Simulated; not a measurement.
# Se2O4Yb4, a composed functional: a self-consistent calculation at fixed positions

Program: an electronic-structure code (development build), plane waves with its own PAW datasets. The cell is strained, with displaced atoms. It was generated, and needn't be a real material.

## Input

Lengths are in Å, energies in eV and positions fractional. Keys for the starting density, mixing and convergence are left out.

```yaml
crystal:
  lattice:
    - [5.686102, 3.451468, 0.146624]
    - [-1.795252, 3.278063, -0.126315]
    - [0.243003, -0.119419, 6.446399]
  atoms:
    - { symbol: Se, position: [0.985705, 0.006813, 0.040182] }
    - { symbol: Se, position: [0.498228, 0.470409, 0.988826] }
    - { symbol: O, position: [0.159598, 0.487851, 0.609224] }
    - { symbol: O, position: [0.672741, 0.046516, 0.626767] }
    - { symbol: O, position: [0.325512, 0.999725, 0.392094] }
    - { symbol: O, position: [0.814569, 0.480122, 0.397027] }
    - { symbol: Yb, position: [0.173929, 0.504837, 0.308594] }
    - { symbol: Yb, position: [0.668182, 0.974285, 0.276922] }
    - { symbol: Yb, position: [0.320374, 0.010615, 0.699701] }
    - { symbol: Yb, position: [0.818309, 0.465161, 0.743149] }
kpoints:
  mp_grid: { grid: [3, 5, 3], shift: [0.0, 0.5, 0.5] }
magnetization:
  spin_polarized: false
scf:
  occupations: { method: fermi_dirac }
  lower_state_search: "off"
hamiltonian:
  pseudopotentials: { kind: paw }
  xc: { exchange: slater, correlation: none }
basis:
  ecutwfc: 420
```

## Result

- Free energy: -66235.3798 eV per cell, -6623.5380 eV per atom (its zero depends on the PAW datasets)
- Energy extrapolated to zero smearing: -66234.9818 eV per cell
- Valence electrons: 152
- k-points at the start of the run: 23
- Spin: not polarised

Electrons near each atom are the smooth valence density's integral over a sphere (radii in Å: Se 1.40, O 0.95, Yb 1.40). The spheres may overlap, only waves up to 11 Å⁻¹ are summed, and the values aren't ionic charges.

| Atom | Electrons |
|---|---|
| Se 1 | 15.19 |
| Se 2 | 15.20 |
| O 3 | 5.74 |
| O 4 | 5.65 |
| O 5 | 5.74 |
| O 6 | 5.61 |
| Yb 7 | 22.46 |
| Yb 8 | 22.23 |
| Yb 9 | 22.38 |
| Yb 10 | 22.34 |

Long-wave Fourier components of the smooth valence density, as its integral over the cell times exp(-iG·r), in electrons:

| h k l | d, Å | Re | Im |
|---|---|---|---|
| 1 0 0 | 6.639 | -0.94 | 1.34 |
| 0 0 1 | 6.430 | -7.72 | -1.29 |
| 1 0 1 | 4.733 | -0.71 | 6.52 |
| 1 0 -1 | 4.513 | 0.55 | 11.8 |
| 0 1 0 | 3.727 | 0.19 | -6.94 |
| 0 1 -1 | 3.327 | -9.89 | 3.71 |
| 2 0 0 | 3.320 | -29.1 | -1.07 |
| 1 1 0 | 3.317 | -14.7 | -0.43 |
| 0 0 2 | 3.215 | -35.0 | 1.44 |
| 1 -1 0 | 3.187 | -18.2 | 0.20 |
| 0 1 1 | 3.131 | 7.83 | -5.61 |
| 2 0 1 | 3.009 | -3.11 | 0.31 |
| 1 1 -1 | 2.995 | -11.8 | -2.41 |
| 1 -1 1 | 2.954 | 80.7 | -7.42 |

This state isn't known to be the ground state.
